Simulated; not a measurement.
# Br8Ga2Sc3Na, a composed functional: a self-consistent calculation at fixed positions

Program: an electronic-structure code (development build), plane waves with its own PAW datasets. The cell is a known structure type with other elements put in, then strained and with its atoms displaced. It was generated, and needn't be a real material.

## Input

Lengths are in Å, energies in eV and positions fractional. Keys for the starting density, mixing and convergence are left out.

```yaml
crystal:
  lattice:
    - [8.257994, 0.089282, 0.076264]
    - [-4.051676, 7.29409, -0.06785]
    - [0.061466, -0.027657, 6.694443]
  atoms:
    - { symbol: Br, position: [0.34072, 0.654838, 0.76809] }
    - { symbol: Br, position: [0.687551, 0.34472, 0.222435] }
    - { symbol: Br, position: [0.669963, 0.84714, 0.223486] }
    - { symbol: Br, position: [0.141179, 0.803208, 0.245861] }
    - { symbol: Br, position: [0.177693, 0.326137, 0.242486] }
    - { symbol: Br, position: [0.824291, 0.667669, 0.758254] }
    - { symbol: Br, position: [0.806754, 0.15452, 0.745141] }
    - { symbol: Br, position: [0.348498, 0.179813, 0.755894] }
    - { symbol: Ga, position: [0.335836, 0.663818, 0.362858] }
    - { symbol: Ga, position: [0.6589, 0.319868, 0.629894] }
    - { symbol: Sc, position: [0.500422, 0.005513, 0.025639] }
    - { symbol: Sc, position: [0.997045, 0.499366, 0.969016] }
    - { symbol: Sc, position: [0.482842, 0.493542, 0.031155] }
    - { symbol: Na, position: [0.986191, 0.011764, 0.472511] }
kpoints:
  mp_grid: { grid: [3, 3, 3], shift: [0.5, 0.0, 0.5] }
magnetization:
  spin_polarized: false
scf:
  occupations: { method: fermi_dirac, width: 0.045 }
  lower_state_search: "off"
hamiltonian:
  pseudopotentials: { kind: paw }
  xc:
    exchange: { pbe: { weight: 1.0, kappa: 1.238, mu: 0.1738 } }
    correlation: pbe
basis:
  ecutwfc: 420
```

## Result

- Free energy: -37486.1465 eV per cell, -2677.5819 eV per atom (its zero depends on the PAW datasets)
- Energy extrapolated to zero smearing: -37486.0981 eV per cell
- Valence electrons: 124
- k-points at the start of the run: 14
- Spin: not polarised

Electrons near each atom are the smooth valence density's integral over a sphere (radii in Å: Br 1.40, Ga 1.40, Sc 1.40, Na 1.40). The spheres may overlap, only waves up to 11 Å⁻¹ are summed, and the values aren't ionic charges.

| Atom | Electrons |
|---|---|
| Br 1 | 6.12 |
| Br 2 | 6.13 |
| Br 3 | 6.17 |
| Br 4 | 6.14 |
| Br 5 | 6.18 |
| Br 6 | 6.10 |
| Br 7 | 6.18 |
| Br 8 | 6.15 |
| Ga 9 | 11.97 |
| Ga 10 | 12.11 |
| Sc 11 | 9.39 |
| Sc 12 | 9.39 |
| Sc 13 | 9.45 |
| Na 14 | 8.22 |

Long-wave Fourier components of the smooth valence density, as its integral over the cell times exp(-iG·r), in electrons:

| h k l | d, Å | Re | Im |
|---|---|---|---|
| 0 1 0 | 7.337 | -13.9 | -1.78 |
| 1 0 0 | 7.262 | -14.7 | 1.51 |
| 1 -1 0 | 7.130 | -13.2 | 2.21 |
| 0 0 1 | 6.693 | 7.58 | -3.22 |
| 0 1 -1 | 4.966 | -24.2 | 2.68 |
| 1 0 1 | 4.952 | -23.5 | -0.29 |
| 1 -1 1 | 4.930 | 6.23 | -3.81 |
| 0 1 1 | 4.924 | 5.32 | -0.40 |
| 1 0 -1 | 4.892 | 5.59 | -1.54 |
| 1 -1 -1 | 4.832 | -22.8 | 2.17 |
| 1 1 0 | 4.248 | 20.2 | 5.87 |
| 1 -2 0 | 4.169 | 20.4 | 0.79 |
| 2 -1 0 | 4.128 | 20.5 | -3.36 |
| 0 2 0 | 3.669 | 2.53 | -2.77 |

This state isn't known to be the ground state.
